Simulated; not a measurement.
# YB6, PBE: a self-consistent calculation at fixed positions

Program: an electronic-structure code (development build), plane waves with its own PAW datasets. The cell is strained, with displaced atoms. It was generated, and needn't be a real material.

## Input

Lengths are in Å, energies in eV and positions fractional. Keys for the starting density, mixing and convergence are left out.

```yaml
crystal:
  lattice:
    - [4.072713, -0.000472, -0.004383]
    - [-0.000472, 4.067406, -0.00081]
    - [-0.004383, -0.00081, 4.073952]
  atoms:
    - { symbol: "Y", position: [0.02764, 0.999211, 0.013421] }
    - { symbol: B, position: [0.213505, 0.47224, 0.480751] }
    - { symbol: B, position: [0.519673, 0.191236, 0.504193] }
    - { symbol: B, position: [0.822559, 0.516557, 0.489214] }
    - { symbol: B, position: [0.478883, 0.820948, 0.510755] }
    - { symbol: B, position: [0.479223, 0.511966, 0.177126] }
    - { symbol: B, position: [0.530915, 0.5314, 0.767855] }
kpoints:
  mp_grid: { grid: [5, 5, 5], shift: [0.5, 0.5, 0.5] }
magnetization:
  spin_polarized: false
scf:
  occupations: { method: fermi_dirac }
  lower_state_search: "off"
hamiltonian:
  pseudopotentials: { kind: paw }
  xc: pbe
basis:
  ecutwfc: 420
```

## Result

- Free energy: -4785.9473 eV per cell, -683.7068 eV per atom (its zero depends on the PAW datasets)
- Energy extrapolated to zero smearing: -4785.9296 eV per cell
- Valence electrons: 29
- k-points at the start of the run: 63
- Spin: not polarised

Electrons near each atom are the smooth valence density's integral over a sphere (radii in Å: Y 1.40, B 1.15). The spheres may overlap, only waves up to 11 Å⁻¹ are summed, and the values aren't ionic charges.

| Atom | Electrons |
|---|---|
| Y 1 | 8.77 |
| B 2 | 3.78 |
| B 3 | 3.69 |
| B 4 | 3.55 |
| B 5 | 3.76 |
| B 6 | 3.45 |
| B 7 | 3.84 |

Long-wave Fourier components of the smooth valence density, as its integral over the cell times exp(-iG·r), in electrons:

| h k l | d, Å | Re | Im |
|---|---|---|---|
| 0 0 1 | 4.074 | -0.01 | -0.58 |
| 1 0 0 | 4.073 | 0.20 | -1.27 |
| 0 1 0 | 4.067 | 0.55 | 0.39 |
| 1 0 -1 | 2.883 | 6.44 | 0.03 |
| 0 1 -1 | 2.879 | 5.97 | 0.53 |
| 1 -1 0 | 2.878 | 5.55 | -0.55 |
| 0 1 1 | 2.878 | 5.46 | 0.00 |
| 1 1 0 | 2.878 | 5.40 | -1.17 |
| 1 0 1 | 2.877 | 5.28 | -1.59 |
| 1 1 -1 | 2.352 | 5.14 | -0.55 |
| 1 -1 -1 | 2.352 | 5.40 | -0.44 |
| 1 -1 1 | 2.349 | 5.68 | -0.80 |
| 1 1 1 | 2.348 | 6.08 | -0.94 |
| 0 0 2 | 2.037 | 4.31 | -0.77 |

This state isn't known to be the ground state.
